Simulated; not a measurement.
# S6P2Ag2, r2SCAN50: a self-consistent calculation at fixed positions

Program: an electronic-structure code (development build), plane waves with its own PAW datasets. The cell is a known structure type with other elements put in, at an estimated volume. It was generated, and needn't be a real material.

## Input

Lengths are in Å, energies in eV and positions fractional. Keys for the starting density, mixing and convergence are left out.

```yaml
crystal:
  lattice:
    - [0.0, 6.722283, 0.0]
    - [3.868337, -3.361142, 4.398453]
    - [3.868337, 3.361142, -4.398453]
  atoms:
    - { symbol: S, position: [0.5, 0.3051, 0.3051] }
    - { symbol: S, position: [0.5, 0.6949, 0.6949] }
    - { symbol: P, position: [0.3372, 0.3372, 0.6628] }
    - { symbol: P, position: [0.6628, 0.6628, 0.3372] }
    - { symbol: Ag, position: [0.0, 0.7351, 0.7351] }
    - { symbol: Ag, position: [0.0, 0.2649, 0.2649] }
    - { symbol: S, position: [0.4647, 0.222, 0.778] }
    - { symbol: S, position: [0.9793, 0.222, 0.778] }
    - { symbol: S, position: [0.5353, 0.778, 0.222] }
    - { symbol: S, position: [0.0207, 0.778, 0.222] }
kpoints:
  mp_grid: { grid: [2, 2, 2], shift: [0, 0, 0] }
magnetization:
  spin_polarized: false
scf:
  occupations: { method: fermi_dirac, width: 0.0315 }
hamiltonian:
  pseudopotentials: { kind: paw }
  xc: r2scan50
basis:
  ecutwfc: 500
```

## Result

The hybrid ran on the mesh above. Its free energy and density were then corrected to a 4×3×3 mesh, by adding the change that an r2SCAN run showed between the two meshes.

- Free energy: -22156.5928 eV per cell, -2215.6593 eV per atom (its zero depends on the PAW datasets)
- Valence electrons: 84
- k-points at the start of the run: 5
- Spin: not polarised

Electrons near each atom are the smooth valence density's integral over a sphere (radii in Å: S 1.32, P 1.39, Ag 1.40). The spheres may overlap, only waves up to 11 Å⁻¹ are summed, and the values aren't ionic charges.

| Atom | Electrons |
|---|---|
| S 1 | 5.61 |
| S 2 | 5.61 |
| P 3 | 5.95 |
| P 4 | 5.95 |
| Ag 5 | 17.68 |
| Ag 6 | 17.68 |
| S 7 | 5.55 |
| S 8 | 5.55 |
| S 9 | 5.55 |
| S 10 | 5.55 |

Long-wave Fourier components of the smooth valence density, as the integral over the cell of the density times exp(-iG·r), in electrons:

| h k l | d, Å | Re | Im |
|---|---|---|---|
| 0 0 1 | 5.809 | -6.76 | 0.00 |
| 0 1 0 | 5.809 | -6.76 | 0.00 |
| 1 -1 1 | 5.341 | 20.3 | 0.00 |
| 1 0 0 | 5.341 | 20.3 | 0.00 |
| 1 0 1 | 5.074 | 7.60 | 0.00 |
| 1 -1 0 | 5.074 | 7.60 | 0.00 |
| 0 1 -1 | 4.399 | 20.7 | 0.00 |
| 0 1 1 | 3.868 | -14.6 | 0.00 |
| 2 -1 1 | 3.361 | 24.4 | 0.00 |
| 1 -1 2 | 3.324 | -2.80 | 0.00 |
| 1 0 -1 | 3.324 | -2.80 | 0.00 |
| 1 -2 1 | 3.324 | -2.80 | 0.00 |
| 1 1 0 | 3.324 | -2.80 | 0.00 |
| 1 0 2 | 3.133 | -23.1 | 0.00 |

This state isn't known to be the ground state.
